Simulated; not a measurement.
# S8Cu4Cd2Ge2, r2SCAN: a self-consistent calculation at fixed positions

Program: an electronic-structure code (development build), plane waves with its own PAW datasets. The cell is strained, with displaced atoms. It was generated, and needn't be a real material.

## Input

Lengths are in Å, energies in eV and positions fractional. Keys for the starting density, mixing and convergence are left out.

```yaml
crystal:
  lattice:
    - [7.488099, 0.147177, 0.088481]
    - [0.125422, 6.229467, 0.174894]
    - [0.072458, 0.168063, 6.203533]
  atoms:
    - { symbol: S, position: [0.223849, 0.320891, 0.384557] }
    - { symbol: S, position: [0.26896, 0.643122, 0.859305] }
    - { symbol: S, position: [0.77073, 0.342762, 0.355453] }
    - { symbol: S, position: [0.731794, 0.637188, 0.857185] }
    - { symbol: S, position: [0.022111, 0.213833, 0.8458] }
    - { symbol: S, position: [0.519217, 0.805934, 0.345481] }
    - { symbol: Cu, position: [0.257054, 0.336167, 0.001975] }
    - { symbol: Cu, position: [0.253766, 0.692594, 0.501156] }
    - { symbol: Cu, position: [0.74174, 0.325614, 0.001] }
    - { symbol: Cu, position: [0.7549, 0.669151, 0.486058] }
    - { symbol: S, position: [0.988591, 0.840241, 0.407255] }
    - { symbol: S, position: [0.492243, 0.151277, 0.896911] }
    - { symbol: Cd, position: [0.996436, 0.835088, 0.998823] }
    - { symbol: Cd, position: [0.483556, 0.143348, 0.482403] }
    - { symbol: Ge, position: [0.982626, 0.179846, 0.481632] }
    - { symbol: Ge, position: [0.491031, 0.818804, 0.013747] }
kpoints:
  mp_grid: { grid: [3, 3, 3], shift: [0.0, 0.5, 0.0] }
magnetization:
  spin_polarized: false
scf:
  occupations: { method: fermi_dirac }
  lower_state_search: "off"
hamiltonian:
  pseudopotentials: { kind: paw }
  xc: r2scan
basis:
  ecutwfc: 500
```

## Result

- Free energy: -58919.2919 eV per cell, -3682.4557 eV per atom (its zero depends on the PAW datasets)
- Energy extrapolated to zero smearing: -58919.2917 eV per cell
- Valence electrons: 192
- k-points at the start of the run: 14
- Spin: not polarised

Electrons near each atom are the smooth valence density's integral over a sphere (radii in Å: S 1.32, Cu 1.40, Cd 1.40, Ge 1.40). The spheres may overlap, only waves up to 11 Å⁻¹ are summed, and the values aren't ionic charges.

| Atom | Electrons |
|---|---|
| S 1 | 5.69 |
| S 2 | 5.67 |
| S 3 | 5.78 |
| S 4 | 5.59 |
| S 5 | 5.52 |
| S 6 | 5.85 |
| Cu 7 | 19.18 |
| Cu 8 | 18.79 |
| Cu 9 | 19.01 |
| Cu 10 | 19.22 |
| S 11 | 5.68 |
| S 12 | 5.63 |
| Cd 13 | 18.83 |
| Cd 14 | 18.99 |
| Ge 15 | 13.77 |
| Ge 16 | 13.52 |

Long-wave Fourier components of the smooth valence density, as the integral over the cell of the density times exp(-iG·r), in electrons:

| h k l | d, Å | Re | Im |
|---|---|---|---|
| 1 0 0 | 7.482 | -1.22 | -0.78 |
| 0 1 0 | 6.219 | -4.06 | 1.53 |
| 0 0 1 | 6.195 | -0.39 | -5.23 |
| 1 1 0 | 4.877 | -1.81 | 2.44 |
| 1 0 1 | 4.824 | 7.80 | 1.72 |
| 1 0 -1 | 4.721 | 1.52 | -2.25 |
| 1 -1 0 | 4.694 | -1.69 | -7.34 |
| 0 1 1 | 4.514 | -5.48 | -15.5 |
| 0 1 -1 | 4.274 | -4.24 | -10.5 |
| 1 1 1 | 3.942 | 6.67 | 7.96 |
| 1 -1 -1 | 3.792 | 7.00 | 0.65 |
| 2 0 0 | 3.741 | -12.1 | 7.61 |
| 1 1 -1 | 3.730 | 9.70 | 3.20 |
| 1 -1 1 | 3.693 | 7.01 | 0.66 |

This state isn't known to be the ground state.
